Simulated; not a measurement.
# Mg4I7, PBE: a self-consistent calculation at fixed positions

Program: an electronic-structure code (development build), plane waves with its own PAW datasets. The cell is a crystal's, with a point defect. It was generated, and needn't be a real material.

## Input

Lengths are in Å, energies in eV and positions fractional. Keys for the starting density, mixing and convergence are left out.

```yaml
crystal:
  lattice:
    - [8.324584, 0.01103, 0.05233]
    - [-4.15274, 7.003879, 0.093064]
    - [0.043482, 0.114395, 6.624887]
  atoms:
    - { symbol: Mg, position: [0.987076, 0.989935, 0.974724] }
    - { symbol: Mg, position: [0.995193, 0.512423, 0.019532] }
    - { symbol: Mg, position: [0.503218, 0.009195, 0.978131] }
    - { symbol: Mg, position: [0.516367, 0.459948, 0.988413] }
    - { symbol: I, position: [0.128742, 0.304189, 0.230456] }
    - { symbol: I, position: [0.222906, 0.867688, 0.245047] }
    - { symbol: I, position: [0.688502, 0.369521, 0.268459] }
    - { symbol: I, position: [0.692961, 0.886393, 0.29777] }
    - { symbol: I, position: [0.352872, 0.169125, 0.756656] }
    - { symbol: I, position: [0.83253, 0.179635, 0.717716] }
    - { symbol: I, position: [0.822828, 0.663303, 0.726692] }
kpoints:
  mp_grid: { grid: [3, 3, 3], shift: [0.0, 0.5, 0.5] }
magnetization:
  spin_polarized: true
scf:
  occupations: { method: fermi_dirac }
hamiltonian:
  pseudopotentials: { kind: paw }
  xc: pbe
total_charge: -2
basis:
  ecutwfc: 420
```

## Result

- Free energy: -60277.6088 eV per cell, -5479.7826 eV per atom (its zero depends on the PAW datasets)
- Energy extrapolated to zero smearing: -60277.5083 eV per cell
- Valence electrons: 161
- k-points at the start of the run: 14
- Spin: collinear, with every site's spin moment under 0.01 μB

Electrons near each atom are the smooth valence density's integral over a sphere (radii in Å: Mg 1.40, I 1.40). The spheres may overlap, only waves up to 11 Å⁻¹ are summed, and the values aren't ionic charges.

| Atom | Electrons |
|---|---|
| Mg 1 | 8.92 |
| Mg 2 | 8.93 |
| Mg 3 | 8.99 |
| Mg 4 | 9.03 |
| I 5 | 15.22 |
| I 6 | 15.22 |
| I 7 | 15.24 |
| I 8 | 15.18 |
| I 9 | 15.27 |
| I 10 | 15.18 |
| I 11 | 15.20 |

Long-wave Fourier components of the smooth valence density, as its integral over the cell times exp(-iG·r), in electrons:

| h k l | d, Å | Re | Im |
|---|---|---|---|
| 1 0 0 | 7.164 | 7.10 | 19.2 |
| 1 -1 0 | 7.149 | 1.52 | -16.3 |
| 0 1 0 | 7.006 | 12.6 | -19.6 |
| 0 0 1 | 6.622 | 27.3 | -12.4 |
| 1 0 1 | 4.933 | -10.9 | -8.79 |
| 0 1 1 | 4.897 | 6.51 | -0.98 |
| 1 -1 -1 | 4.874 | -14.2 | -16.3 |
| 1 -1 1 | 4.842 | 14.2 | 3.92 |
| 1 0 -1 | 4.795 | 11.9 | -10.4 |
| 0 1 -1 | 4.732 | -10.4 | -6.56 |
| 2 -1 0 | 4.162 | -10.6 | 15.5 |
| 1 1 0 | 4.077 | -12.6 | -7.45 |
| 1 -2 0 | 4.069 | -13.0 | 11.9 |
| 2 0 0 | 3.582 | -14.8 | -0.99 |

This state isn't known to be the ground state.
